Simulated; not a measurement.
# Ag2Cd4Ga2S8, PBE: a self-consistent calculation at fixed positions

Program: an electronic-structure code (development build), plane waves with its own PAW datasets. The cell is strained, with displaced atoms. It was generated, and needn't be a real material.

## Input

Lengths are in Å, energies in eV and positions fractional. Keys for the starting density, mixing and convergence are left out.

```yaml
crystal:
  lattice:
    - [8.287928, 0.015633, -0.073383]
    - [0.013328, 6.743756, 0.047475]
    - [-0.059516, 0.045163, 6.867019]
  atoms:
    - { symbol: Ag, position: [0.002957, 0.316851, 0.510241] }
    - { symbol: Ag, position: [0.493654, 0.675395, 0.00708] }
    - { symbol: Cd, position: [0.25383, 0.826702, 0.513142] }
    - { symbol: Cd, position: [0.249632, 0.168667, 0.001187] }
    - { symbol: Cd, position: [0.744585, 0.831628, 0.5057] }
    - { symbol: Cd, position: [0.745043, 0.174673, 0.006363] }
    - { symbol: Ga, position: [0.487161, 0.319386, 0.507191] }
    - { symbol: Ga, position: [0.990968, 0.670986, 0.012919] }
    - { symbol: S, position: [0.263344, 0.174969, 0.398849] }
    - { symbol: S, position: [0.242393, 0.828748, 0.88592] }
    - { symbol: S, position: [0.739366, 0.170926, 0.388764] }
    - { symbol: S, position: [0.768209, 0.839894, 0.890801] }
    - { symbol: S, position: [0.012826, 0.674501, 0.359816] }
    - { symbol: S, position: [0.509124, 0.333264, 0.866454] }
    - { symbol: S, position: [0.499738, 0.624714, 0.38688] }
    - { symbol: S, position: [0.998909, 0.362854, 0.890392] }
kpoints:
  mp_grid: { grid: [2, 3, 3], shift: [0.0, 0.5, 0.5] }
magnetization:
  spin_polarized: false
scf:
  occupations: { method: fermi_dirac }
  lower_state_search: "off"
hamiltonian:
  pseudopotentials: { kind: paw }
  xc: pbe
basis:
  ecutwfc: 420
```

## Result

- Free energy: -62989.9925 eV per cell, -3936.8745 eV per atom (its zero depends on the PAW datasets)
- Energy extrapolated to zero smearing: -62989.9925 eV per cell
- Valence electrons: 192
- k-points at the start of the run: 10
- Spin: not polarised

Electrons near each atom are the smooth valence density's integral over a sphere (radii in Å: Ag 1.40, Cd 1.40, Ga 1.40, S 1.32). The spheres may overlap, only waves up to 11 Å⁻¹ are summed, and the values aren't ionic charges.

| Atom | Electrons |
|---|---|
| Ag 1 | 18.04 |
| Ag 2 | 18.06 |
| Cd 3 | 18.78 |
| Cd 4 | 18.71 |
| Cd 5 | 18.71 |
| Cd 6 | 18.82 |
| Ga 7 | 12.20 |
| Ga 8 | 12.11 |
| S 9 | 5.43 |
| S 10 | 5.39 |
| S 11 | 5.37 |
| S 12 | 5.38 |
| S 13 | 5.34 |
| S 14 | 5.38 |
| S 15 | 5.39 |
| S 16 | 5.38 |

Long-wave Fourier components of the smooth valence density, as the integral over the cell of the density times exp(-iG·r), in electrons:

| h k l | d, Å | Re | Im |
|---|---|---|---|
| 1 0 0 | 8.287 | -1.54 | -1.46 |
| 0 0 1 | 6.866 | 0.07 | 1.26 |
| 0 1 0 | 6.743 | 7.05 | -1.15 |
| 1 0 -1 | 5.333 | -9.20 | 1.60 |
| 1 0 1 | 5.242 | -6.57 | 1.99 |
| 1 1 0 | 5.241 | 0.20 | -6.77 |
| 1 -1 0 | 5.220 | -0.30 | 8.35 |
| 0 1 1 | 4.844 | -0.60 | -7.60 |
| 0 1 -1 | 4.778 | -1.92 | -9.86 |
| 1 -1 -1 | 4.199 | 1.55 | -2.09 |
| 1 1 -1 | 4.167 | 2.33 | -0.17 |
| 1 1 1 | 4.165 | 5.76 | -0.48 |
| 2 0 0 | 4.144 | -12.6 | 1.75 |
| 1 -1 1 | 4.113 | 1.39 | -2.93 |

This state isn't known to be the ground state.
